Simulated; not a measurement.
# GdB2Ru3, PBE: a self-consistent calculation at fixed positions

Program: an electronic-structure code (development build), plane waves with its own PAW datasets. The cell is a known structure type with other elements put in, at an estimated volume. It was generated, and needn't be a real material.

## Input

Lengths are in Å, energies in eV and positions fractional. Keys for the starting density, mixing and convergence are left out.

```yaml
crystal:
  lattice:
    - [2.64491512, 4.58112362, 0.0]
    - [-2.64491512, 4.58112362, 0.0]
    - [0.0, 0.0, 3.16826751]
  atoms:
    - { symbol: Gd, position: [0.0, 0.0, 0.0], spin: 0.0 }
    - { symbol: B, position: [0.3333, 0.3334, 0.0] }
    - { symbol: B, position: [0.6666, 0.6667, 0.0] }
    - { symbol: Ru, position: [0.5, 0.5, 0.5], spin: 2.0 }
    - { symbol: Ru, position: [0.5, 0.0, 0.5], spin: 2.0 }
    - { symbol: Ru, position: [0.0, 0.5, 0.5], spin: 2.0 }
kpoints:
  mp_grid: { grid: [4, 4, 6], shift: [0.0, 0.0, 0.5] }
magnetization:
  spin_polarized: true
scf:
  occupations: { method: fermi_dirac }
hamiltonian:
  pseudopotentials: { kind: paw }
  xc: pbe
basis:
  ecutwfc: 420
```

## Result

- Free energy: -27282.4502 eV per cell, -4547.0750 eV per atom (its zero depends on the PAW datasets)
- Energy extrapolated to zero smearing: -27282.3789 eV per cell
- Valence electrons: 72
- k-points at the start of the run: 21
- Spin: collinear
- Total spin moment of the cell: about -6.7 μB

Electrons near each atom are the smooth valence density's integral over a sphere (radii in Å: Gd 1.40, B 1.15, Ru 1.40). The spheres may overlap, only waves up to 11 Å⁻¹ are summed, and the values aren't ionic charges. The spin moments are the program's own, from other spheres that don't overlap.

| Atom | Electrons | Spin moment, μB |
|---|---|---|
| Gd 1 | 15.89 | -6.96 |
| B 2 | 3.15 | 0.00 |
| B 3 | 3.15 | 0.00 |
| Ru 4 | 15.62 | 0.10 |
| Ru 5 | 15.62 | 0.10 |
| Ru 6 | 15.62 | 0.10 |

Long-wave Fourier components of the smooth valence density, as its integral over the cell times exp(-iG·r), in electrons:

| h k l | d, Å | Re | Im |
|---|---|---|---|
| 0 1 0 | 4.581 | -1.05 | 0.00 |
| 1 0 0 | 4.581 | -1.05 | 0.00 |
| 1 1 0 | 4.581 | -1.05 | 0.00 |
| 0 0 1 | 3.168 | -16.5 | 0.00 |
| 1 -1 0 | 2.645 | 2.76 | 0.00 |
| 1 2 0 | 2.645 | 2.76 | 0.00 |
| 2 1 0 | 2.645 | 2.76 | 0.00 |
| 0 1 1 | 2.606 | 16.4 | 0.00 |
| 0 1 -1 | 2.606 | 16.4 | 0.00 |
| 1 0 1 | 2.606 | 16.4 | 0.00 |
| 1 0 -1 | 2.606 | 16.4 | 0.00 |
| 1 1 1 | 2.606 | 16.4 | 0.00 |
| 1 1 -1 | 2.606 | 16.4 | 0.00 |
| 0 2 0 | 2.291 | 28.2 | 0.00 |

This state isn't known to be the ground state.
